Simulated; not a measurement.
# CaAuBi, a composed functional: a self-consistent calculation at fixed positions

Program: an electronic-structure code (development build), plane waves with its own PAW datasets. The cell matches entry 1510599 of the Crystallography Open Database, at 1.029 times its volume per atom.

## Input

Lengths are in Å, energies in eV and positions fractional. Keys for the starting density, mixing and convergence are left out.

```yaml
crystal:
  lattice:
    - [0.0, 3.458393, 3.458393]
    - [3.458393, 0.0, 3.458393]
    - [3.458393, 3.458393, 0.0]
  atoms:
    - { symbol: Ca, position: [0.0, 0.0, 0.0] }
    - { symbol: Au, position: [0.25, 0.25, 0.25] }
    - { symbol: Bi, position: [0.5, 0.5, 0.5] }
kpoints:
  mp_grid: { grid: [3, 3, 3], shift: [0, 0, 0] }
magnetization:
  spin_polarized: false
scf:
  occupations: { method: gaussian, width: 0.2389 }
hamiltonian:
  pseudopotentials: { kind: paw }
  xc:
    exchange: pbe
    correlation: pbe
    exx: { coeff: 0.254, omega: 0.209 }
basis:
  ecutwfc: 420
```

## Result

The hybrid ran on the mesh above. Its free energy and density were then corrected to a 5×5×5 mesh, by adding the change that a PBE run showed between the two meshes.

- Free energy: -27372.5637 eV per cell, -9124.1879 eV per atom (its zero depends on the PAW datasets)
- Valence electrons: 44
- k-points at the start of the run: 4
- Spin: not polarised

Electrons near each atom are the smooth valence density's integral over a sphere (radii in Å: Ca 1.40, Au 1.40, Bi 1.40). The spheres may overlap, only waves up to 11 Å⁻¹ are summed, and the values aren't ionic charges.

| Atom | Electrons |
|---|---|
| Ca 1 | 8.42 |
| Au 2 | 17.90 |
| Bi 3 | 12.88 |

Long-wave Fourier components of the smooth valence density, as the integral over the cell of the density times exp(-iG·r), in electrons:

| h k l | d, Å | Re | Im |
|---|---|---|---|
| 0 0 1 | 3.993 | -3.38 | -14.4 |
| 0 1 0 | 3.993 | -3.38 | -14.4 |
| 1 0 0 | 3.993 | -3.38 | -14.4 |
| 1 1 1 | 3.993 | -3.38 | 14.4 |
| 0 1 1 | 3.458 | 2.16 | 0.00 |
| 1 0 1 | 3.458 | 2.16 | 0.00 |
| 1 1 0 | 3.458 | 2.16 | 0.00 |
| 0 1 -1 | 2.446 | 20.1 | 0.00 |
| 1 0 -1 | 2.446 | 20.1 | 0.00 |
| 1 1 2 | 2.446 | 20.1 | 0.00 |
| 1 -1 0 | 2.446 | 20.1 | 0.00 |
| 1 2 1 | 2.446 | 20.1 | 0.00 |
| 2 1 1 | 2.446 | 20.1 | 0.00 |
| 0 1 2 | 2.086 | -0.87 | 7.47 |

This state isn't known to be the ground state.
